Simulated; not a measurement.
# Lu4Fe8O16, a composed functional: a self-consistent calculation at fixed positions

Program: an electronic-structure code (development build), plane waves with its own PAW datasets. The cell is a crystal's, with a point defect. It was generated, and needn't be a real material.

## Input

Lengths are in Å, energies in eV and positions fractional. Keys for the starting density, mixing and convergence are left out.

```yaml
crystal:
  lattice:
    - [6.77835, 0.029941, 0.015985]
    - [-3.363245, 5.846681, -0.039449]
    - [3.400107, -1.983391, 8.233494]
  atoms:
    - { symbol: Lu, position: [0.005165, 0.963213, 0.977577] }
    - { symbol: Fe, position: [0.012938, 0.539805, 0.017572] }
    - { symbol: Lu, position: [0.486028, 0.972953, 0.010702] }
    - { symbol: Lu, position: [0.494618, 0.489879, 0.004438] }
    - { symbol: Fe, position: [0.277501, 0.213139, 0.664431] }
    - { symbol: Fe, position: [0.275412, 0.736781, 0.643081] }
    - { symbol: Fe, position: [0.81333, 0.226572, 0.639708] }
    - { symbol: Fe, position: [0.754228, 0.717502, 0.647998] }
    - { symbol: Lu, position: [0.21995, 0.293162, 0.337359] }
    - { symbol: Fe, position: [0.252168, 0.79932, 0.338084] }
    - { symbol: Fe, position: [0.70876, 0.276145, 0.339246] }
    - { symbol: Fe, position: [0.704855, 0.792618, 0.370855] }
    - { symbol: O, position: [0.347735, 0.111914, 0.378507] }
    - { symbol: O, position: [0.374634, 0.629016, 0.37744] }
    - { symbol: O, position: [0.859436, 0.144258, 0.40356] }
    - { symbol: O, position: [0.872781, 0.59978, 0.384484] }
    - { symbol: O, position: [0.107465, 0.359181, 0.626445] }
    - { symbol: O, position: [0.184686, 0.88257, 0.604341] }
    - { symbol: O, position: [0.604369, 0.373216, 0.627807] }
    - { symbol: O, position: [0.617626, 0.859163, 0.622994] }
    - { symbol: O, position: [0.204801, 0.289754, 0.880213] }
    - { symbol: O, position: [0.219217, 0.785174, 0.881526] }
    - { symbol: O, position: [0.660044, 0.269594, 0.879448] }
    - { symbol: O, position: [0.700009, 0.819307, 0.894462] }
    - { symbol: O, position: [0.306377, 0.181228, 0.096836] }
    - { symbol: O, position: [0.291685, 0.717006, 0.114104] }
    - { symbol: O, position: [0.777472, 0.220473, 0.11747] }
    - { symbol: O, position: [0.793503, 0.725963, 0.125445] }
kpoints:
  mp_grid: { grid: [3, 3, 3], shift: [0.5, 0.5, 0.0] }
magnetization:
  spin_polarized: false
scf:
  occupations: { method: fermi_dirac, width: 0.0318 }
  lower_state_search: "off"
hamiltonian:
  pseudopotentials: { kind: paw }
  xc: { exchange: { slater: 0.81, b88: 0.19 }, correlation: pbe }
basis:
  ecutwfc: 420
```

## Result

- Free energy: -102017.0324 eV per cell, -3643.4654 eV per atom (its zero depends on the PAW datasets)
- Energy extrapolated to zero smearing: -102016.9624 eV per cell
- Valence electrons: 324
- k-points at the start of the run: 14
- Spin: not polarised

Electrons near each atom are the smooth valence density's integral over a sphere (radii in Å: Lu 1.40, Fe 1.40, O 0.95). The spheres may overlap, only waves up to 11 Å⁻¹ are summed, and the values aren't ionic charges.

| Atom | Electrons |
|---|---|
| Lu 1 | 23.38 |
| Fe 2 | 15.48 |
| Lu 3 | 23.97 |
| Lu 4 | 23.32 |
| Fe 5 | 16.51 |
| Fe 6 | 16.93 |
| Fe 7 | 16.44 |
| Fe 8 | 16.15 |
| Lu 9 | 23.88 |
| Fe 10 | 16.50 |
| Fe 11 | 16.29 |
| Fe 12 | 15.90 |
| O 13 | 5.70 |
| O 14 | 5.75 |
| O 15 | 5.67 |
| O 16 | 5.51 |
| O 17 | 5.65 |
| O 18 | 5.78 |
| O 19 | 5.55 |
| O 20 | 5.64 |
| O 21 | 5.67 |
| O 22 | 5.70 |
| O 23 | 5.61 |
| O 24 | 5.77 |
| O 25 | 5.84 |
| O 26 | 5.78 |
| O 27 | 5.61 |
| O 28 | 5.64 |

Long-wave Fourier components of the smooth valence density, as its integral over the cell times exp(-iG·r), in electrons:

| h k l | d, Å | Re | Im |
|---|---|---|---|
| 0 0 1 | 8.215 | 11.2 | -7.64 |
| 1 0 0 | 5.731 | -14.9 | -15.8 |
| 1 -1 1 | 5.700 | 7.52 | -9.42 |
| 0 1 0 | 5.688 | 11.0 | 2.17 |
| 0 1 -1 | 5.315 | 13.7 | 5.94 |
| 1 0 1 | 5.312 | -14.1 | 1.38 |
| 1 -1 0 | 5.262 | 8.81 | 1.45 |
| 1 -1 2 | 4.261 | -0.81 | 10.4 |
| 1 0 -1 | 4.260 | -2.19 | -7.38 |
| 0 1 1 | 4.224 | 2.27 | 16.5 |
| 0 0 2 | 4.107 | 44.4 | 3.82 |
| 0 1 -2 | 3.792 | 2.48 | 13.3 |
| 1 0 2 | 3.778 | -0.41 | 8.87 |
| 1 -1 -1 | 3.750 | 2.28 | -17.9 |

This state isn't known to be the ground state.
